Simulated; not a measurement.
# Be2F6BrNa, r2SCAN: a self-consistent calculation at fixed positions

Program: an electronic-structure code (development build), plane waves with its own PAW datasets. The cell is a known structure type with other elements put in, then strained and with its atoms displaced. It was generated, and needn't be a real material.

## Input

Lengths are in Å, energies in eV and positions fractional. Keys for the starting density, mixing and convergence are left out.

```yaml
crystal:
  lattice:
    - [0.002265, 3.836497, 3.840441]
    - [3.834439, 0.003218, 3.839487]
    - [3.835683, 3.836787, 0.001975]
  atoms:
    - { symbol: Be, position: [0.236823, 0.228816, 0.235606] }
    - { symbol: Be, position: [0.758969, 0.778812, 0.71157] }
    - { symbol: F, position: [0.745666, 0.241279, 0.224385] }
    - { symbol: F, position: [0.212109, 0.776627, 0.257913] }
    - { symbol: F, position: [0.252826, 0.74961, 0.766149] }
    - { symbol: F, position: [0.795429, 0.246647, 0.734017] }
    - { symbol: F, position: [0.226676, 0.245968, 0.764031] }
    - { symbol: F, position: [0.788739, 0.74202, 0.237288] }
    - { symbol: Br, position: [0.988229, 0.005709, 0.999536] }
    - { symbol: Na, position: [0.508334, 0.506402, 0.483886] }
kpoints:
  mp_grid: { grid: [4, 4, 4], shift: [0.5, 0.5, 0.5] }
magnetization:
  spin_polarized: false
scf:
  occupations: { method: fermi_dirac }
  lower_state_search: "off"
hamiltonian:
  pseudopotentials: { kind: paw }
  xc: r2scan
basis:
  ecutwfc: 500
```

## Result

- Free energy: -9309.6953 eV per cell, -930.9695 eV per atom (its zero depends on the PAW datasets)
- Energy extrapolated to zero smearing: -9309.6202 eV per cell
- Valence electrons: 62
- k-points at the start of the run: 32
- Spin: not polarised

Electrons near each atom are the smooth valence density's integral over a sphere (radii in Å: Be 1.31, F 0.96, Br 1.40, Na 1.40). The spheres may overlap, only waves up to 11 Å⁻¹ are summed, and the values aren't ionic charges.

| Atom | Electrons |
|---|---|
| Be 1 | 1.18 |
| Be 2 | 1.19 |
| F 3 | 6.81 |
| F 4 | 6.78 |
| F 5 | 6.76 |
| F 6 | 6.81 |
| F 7 | 6.78 |
| F 8 | 6.81 |
| Br 9 | 8.16 |
| Na 10 | 9.21 |

Long-wave Fourier components of the smooth valence density, as its integral over the cell times exp(-iG·r), in electrons:

| h k l | d, Å | Re | Im |
|---|---|---|---|
| 1 1 1 | 4.432 | 0.80 | 0.11 |
| 0 0 1 | 4.429 | -1.80 | -0.70 |
| 1 0 0 | 4.429 | 1.89 | 0.41 |
| 0 1 0 | 4.427 | -1.84 | 0.14 |
| 1 1 0 | 3.839 | 21.1 | -1.12 |
| 1 0 1 | 3.835 | 21.1 | 0.18 |
| 0 1 1 | 3.834 | 21.1 | -0.67 |
| 2 1 1 | 2.714 | -0.54 | 2.17 |
| 1 2 1 | 2.713 | -1.16 | -2.80 |
| 1 1 2 | 2.713 | -0.83 | 0.25 |
| 1 0 -1 | 2.712 | -1.57 | -0.67 |
| 0 1 -1 | 2.712 | -1.33 | -0.47 |
| 1 -1 0 | 2.710 | -0.97 | -0.95 |
| 2 2 1 | 2.315 | -2.69 | 0.47 |

This state isn't known to be the ground state.
